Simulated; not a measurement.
# Ba2YCu3O6F, PBE: a self-consistent calculation at fixed positions

Program: an electronic-structure code (development build), plane waves with its own PAW datasets. The cell is a crystal's, with a point defect. It was generated, and needn't be a real material.

## Input

Lengths are in Å, energies in eV and positions fractional. Keys for the starting density, mixing and convergence are left out.

```yaml
crystal:
  lattice:
    - [3.747537, -0.043736, -0.028773]
    - [-0.044505, 3.861252, 0.04599]
    - [-0.087806, 0.137922, 11.439399]
  atoms:
    - { symbol: Ba, position: [0.517905, 0.495368, 0.184085] }
    - { symbol: Ba, position: [0.500384, 0.485683, 0.814561] }
    - { symbol: "Y", position: [0.48805, 0.516624, 0.500169] }
    - { symbol: Cu, position: [0.984935, 0.987148, 0.002229] }
    - { symbol: Cu, position: [0.991976, 0.996604, 0.357105] }
    - { symbol: Cu, position: [0.992727, 0.997079, 0.6446] }
    - { symbol: O, position: [0.999605, 0.996914, 0.16259] }
    - { symbol: O, position: [0.98591, 0.985263, 0.841878] }
    - { symbol: O, position: [0.494595, 0.004445, 0.374131] }
    - { symbol: F, position: [0.500991, 0.999318, 0.626348] }
    - { symbol: O, position: [0.997043, 0.503521, 0.377366] }
    - { symbol: O, position: [0.000312, 0.500759, 0.623432] }
    - { symbol: O, position: [0.997763, 0.505445, 0.999238] }
kpoints:
  mp_grid: { grid: [5, 5, 2], shift: [0.0, 0.5, 0.0] }
magnetization:
  spin_polarized: false
scf:
  occupations: { method: fermi_dirac }
  lower_state_search: "off"
hamiltonian:
  pseudopotentials: { kind: paw }
  xc: pbe
total_charge: -2
basis:
  ecutwfc: 420
```

## Result

- Free energy: -39816.2573 eV per cell, -3062.7890 eV per atom (its zero depends on the PAW datasets)
- Energy extrapolated to zero smearing: -39816.2103 eV per cell
- Valence electrons: 133
- k-points at the start of the run: 26
- Spin: not polarised

Electrons near each atom are the smooth valence density's integral over a sphere (radii in Å: Ba 1.40, Y 1.40, Cu 1.40, O 0.95, F 0.96). The spheres may overlap, only waves up to 11 Å⁻¹ are summed, and the values aren't ionic charges.

| Atom | Electrons |
|---|---|
| Ba 1 | 7.52 |
| Ba 2 | 7.52 |
| Y 3 | 9.13 |
| Cu 4 | 19.79 |
| Cu 5 | 19.67 |
| Cu 6 | 19.64 |
| O 7 | 5.73 |
| O 8 | 5.72 |
| O 9 | 5.78 |
| F 10 | 6.86 |
| O 11 | 5.77 |
| O 12 | 5.78 |
| O 13 | 5.70 |

Long-wave Fourier components of the smooth valence density, as its integral over the cell times exp(-iG·r), in electrons:

| h k l | d, Å | Re | Im |
|---|---|---|---|
| 0 0 1 | 11.436 | -12.6 | 0.52 |
| 0 0 2 | 5.718 | 8.97 | -1.20 |
| 0 1 0 | 3.860 | 37.1 | 2.79 |
| 0 0 3 | 3.812 | 38.5 | -0.24 |
| 1 0 0 | 3.747 | 45.8 | 3.57 |
| 0 1 1 | 3.683 | -1.46 | 0.86 |
| 0 1 -1 | 3.631 | -1.36 | 0.00 |
| 1 0 -1 | 3.576 | 9.45 | 2.33 |
| 1 0 1 | 3.545 | 9.61 | 0.83 |
| 0 1 2 | 3.235 | -1.71 | 0.75 |
| 0 1 -2 | 3.164 | -1.57 | 3.09 |
| 1 0 -2 | 3.155 | 8.47 | -0.39 |
| 1 0 2 | 3.112 | 8.35 | 0.92 |
| 0 0 4 | 2.859 | -26.2 | 0.36 |

This state isn't known to be the ground state.
